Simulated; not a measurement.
# Ti2Na2S2, r2SCAN: a self-consistent calculation at fixed positions

Program: an electronic-structure code (development build), plane waves with its own PAW datasets. The cell is a known structure type with other elements put in, at an estimated volume. It was generated, and needn't be a real material.

## Input

Lengths are in Å, energies in eV and positions fractional. Keys for the starting density, mixing and convergence are left out.

```yaml
crystal:
  lattice:
    - [4.1674287, 0.0, 0.0]
    - [0.0, 4.1674287, 0.0]
    - [0.0, 0.0, 6.76493526]
  atoms:
    - { symbol: Ti, position: [0.75, 0.25, 0.5] }
    - { symbol: Ti, position: [0.25, 0.75, 0.5] }
    - { symbol: Na, position: [0.25, 0.25, 0.166] }
    - { symbol: Na, position: [0.75, 0.75, 0.834] }
    - { symbol: S, position: [0.25, 0.25, 0.723] }
    - { symbol: S, position: [0.75, 0.75, 0.277] }
kpoints:
  mp_grid: { grid: [4, 4, 3], shift: [0.0, 0.0, 0.5] }
magnetization:
  spin_polarized: false
scf:
  occupations: { method: methfessel_paxton, width: 0.0424 }
  lower_state_search: "off"
hamiltonian:
  pseudopotentials: { kind: paw }
  xc: r2scan
basis:
  ecutwfc: 500
```

## Result

- Free energy: -9802.7278 eV per cell, -1633.7880 eV per atom (its zero depends on the PAW datasets)
- Energy extrapolated to zero smearing: -9802.7273 eV per cell
- Valence electrons: 54
- k-points at the start of the run: 12
- Spin: not polarised

Electrons near each atom are the smooth valence density's integral over a sphere (radii in Å: Ti 1.40, Na 1.40, S 1.32). The spheres may overlap, only waves up to 11 Å⁻¹ are summed, and the values aren't ionic charges.

| Atom | Electrons |
|---|---|
| Ti 1 | 10.92 |
| Ti 2 | 10.92 |
| Na 3 | 8.34 |
| Na 4 | 8.34 |
| S 5 | 5.43 |
| S 6 | 5.43 |

Long-wave Fourier components of the smooth valence density, as its integral over the cell times exp(-iG·r), in electrons:

| h k l | d, Å | Re | Im |
|---|---|---|---|
| 0 0 1 | 6.765 | -14.9 | 0.00 |
| 0 1 1 | 3.548 | -5.64 | 0.00 |
| 0 1 -1 | 3.548 | 5.64 | 0.00 |
| 1 0 1 | 3.548 | -5.64 | 0.00 |
| 1 0 -1 | 3.548 | 5.64 | 0.00 |
| 0 0 2 | 3.382 | 3.19 | 0.00 |
| 1 1 0 | 2.947 | -4.19 | 0.00 |
| 1 -1 0 | 2.947 | 4.19 | 0.00 |
| 1 1 1 | 2.702 | -19.0 | 0.00 |
| 1 1 -1 | 2.702 | -19.0 | 0.00 |
| 1 -1 1 | 2.702 | 19.0 | 0.00 |
| 1 -1 -1 | 2.702 | 19.0 | 0.00 |
| 0 1 2 | 2.626 | -12.1 | 0.00 |
| 0 1 -2 | 2.626 | 12.1 | 0.00 |

This state isn't known to be the ground state.
